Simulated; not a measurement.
# Yb2Mn2Al4, r2SCAN: a self-consistent calculation at fixed positions

Program: an electronic-structure code (development build), plane waves with its own PAW datasets. The cell is a known structure type with other elements put in, at an estimated volume. It was generated, and needn't be a real material.

## Input

Lengths are in Å, energies in eV and positions fractional. Keys for the starting density, mixing and convergence are left out.

```yaml
crystal:
  lattice:
    - [3.874262, 0.0, 0.0]
    - [0.0, 3.874262, 0.0]
    - [0.0, 0.0, 9.539294]
  atoms:
    - { symbol: Yb, position: [0.0, 0.5, 0.724] }
    - { symbol: Yb, position: [0.5, 0.0, 0.276] }
    - { symbol: Mn, position: [0.0, 0.0, 0.0] }
    - { symbol: Mn, position: [0.5, 0.5, 0.0] }
    - { symbol: Al, position: [0.0, 0.0, 0.5] }
    - { symbol: Al, position: [0.5, 0.5, 0.5] }
    - { symbol: Al, position: [0.0, 0.5, 0.1615] }
    - { symbol: Al, position: [0.5, 0.0, 0.8385] }
kpoints:
  mp_grid: { grid: [5, 5, 2], shift: [0.0, 0.0, 0.5] }
magnetization:
  spin_polarized: false
scf:
  occupations: { method: cold, width: 0.1137 }
  lower_state_search: standard
hamiltonian:
  pseudopotentials: { kind: paw }
  xc: r2scan
basis:
  ecutwfc: 500
```

## Result

- Free energy: -37578.2064 eV per cell, -4697.2758 eV per atom (its zero depends on the PAW datasets)
- Energy extrapolated to zero smearing: -37578.1976 eV per cell
- Valence electrons: 90
- k-points at the start of the run: 6
- Spin: not polarised

Electrons near each atom are the smooth valence density's integral over a sphere (radii in Å: Yb 1.40, Mn 1.40, Al 1.40). The spheres may overlap, only waves up to 11 Å⁻¹ are summed, and the values aren't ionic charges.

| Atom | Electrons |
|---|---|
| Yb 1 | 22.19 |
| Yb 2 | 22.19 |
| Mn 3 | 14.61 |
| Mn 4 | 14.61 |
| Al 5 | 2.18 |
| Al 6 | 2.18 |
| Al 7 | 2.40 |
| Al 8 | 2.40 |

Long-wave Fourier components of the smooth valence density, as its integral over the cell times exp(-iG·r), in electrons:

| h k l | d, Å | Re | Im |
|---|---|---|---|
| 0 0 1 | 9.539 | 19.0 | 0.00 |
| 0 0 2 | 4.770 | -10.7 | 0.00 |
| 0 1 1 | 3.590 | 0.00 | -34.0 |
| 0 1 -1 | 3.590 | 0.00 | 34.0 |
| 1 0 1 | 3.590 | 0.00 | 34.0 |
| 1 0 -1 | 3.590 | 0.00 | -34.0 |
| 0 0 3 | 3.180 | 34.9 | 0.00 |
| 0 1 2 | 3.007 | 0.00 | 11.5 |
| 0 1 -2 | 3.007 | 0.00 | -11.5 |
| 1 0 2 | 3.007 | 0.00 | -11.5 |
| 1 0 -2 | 3.007 | 0.00 | 11.5 |
| 1 1 0 | 2.740 | -11.5 | 0.00 |
| 1 -1 0 | 2.740 | -11.5 | 0.00 |
| 1 1 1 | 2.633 | 23.3 | 0.00 |

This state isn't known to be the ground state.
